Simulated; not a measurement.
# Li6Au2, PBE: a self-consistent calculation at fixed positions

Program: an electronic-structure code (development build), plane waves with its own PAW datasets. The cell is strained, with displaced atoms. It was generated, and needn't be a real material.

## Input

Lengths are in Å, energies in eV and positions fractional. Keys for the starting density, mixing and convergence are left out.

```yaml
crystal:
  lattice:
    - [-6.276758, 3.172587, 3.154927]
    - [3.116887, -0.010327, 3.122271]
    - [3.133518, 3.189822, -0.026958]
  atoms:
    - { symbol: Li, position: [0.132148, 0.308855, 0.429969] }
    - { symbol: Li, position: [0.612131, 0.866849, 0.821985] }
    - { symbol: Li, position: [0.353534, 0.043455, 0.180025] }
    - { symbol: Li, position: [0.874307, 0.65266, 0.627674] }
    - { symbol: Li, position: [0.264676, 0.774391, 0.715335] }
    - { symbol: Li, position: [0.81345, 0.270592, 0.289189] }
    - { symbol: Au, position: [0.981002, 0.006199, 0.998923] }
    - { symbol: Au, position: [0.490454, 0.511831, 0.46206] }
kpoints:
  mp_grid: { grid: [3, 5, 5], shift: [0.5, 0.0, 0.0] }
magnetization:
  spin_polarized: false
scf:
  occupations: { method: fermi_dirac }
  lower_state_search: "off"
hamiltonian:
  pseudopotentials: { kind: paw }
  xc: pbe
basis:
  ecutwfc: 420
```

## Result

- Free energy: -27529.4382 eV per cell, -3441.1798 eV per atom (its zero depends on the PAW datasets)
- Energy extrapolated to zero smearing: -27529.3999 eV per cell
- Valence electrons: 56
- k-points at the start of the run: 38
- Spin: not polarised

Electrons near each atom are the smooth valence density's integral over a sphere (radii in Å: Li 1.40, Au 1.40). The spheres may overlap, only waves up to 11 Å⁻¹ are summed, and the values aren't ionic charges.

| Atom | Electrons |
|---|---|
| Li 1 | 2.88 |
| Li 2 | 2.81 |
| Li 3 | 2.88 |
| Li 4 | 2.86 |
| Li 5 | 2.65 |
| Li 6 | 2.69 |
| Au 7 | 17.83 |
| Au 8 | 17.82 |

Long-wave Fourier components of the smooth valence density, as its integral over the cell times exp(-iG·r), in electrons:

| h k l | d, Å | Re | Im |
|---|---|---|---|
| 1 0 0 | 7.282 | 0.74 | 0.37 |
| 0 0 1 | 3.845 | -2.17 | -2.61 |
| 0 1 0 | 3.786 | 1.56 | 1.25 |
| 1 -1 -1 | 3.772 | 0.08 | 2.80 |
| 1 0 -1 | 3.662 | 23.9 | 0.12 |
| 2 0 0 | 3.641 | 22.9 | 6.68 |
| 1 -1 0 | 3.636 | 23.3 | 4.39 |
| 0 1 1 | 3.620 | 22.0 | 2.29 |
| 1 0 1 | 3.188 | 20.0 | 4.70 |
| 1 1 0 | 3.137 | 20.7 | -2.32 |
| 2 -1 -1 | 3.132 | 19.9 | 1.68 |
| 2 -1 0 | 2.896 | -0.12 | 0.87 |
| 2 0 -1 | 2.896 | -1.52 | 3.58 |
| 1 1 1 | 2.886 | -0.89 | -2.05 |

This state isn't known to be the ground state.
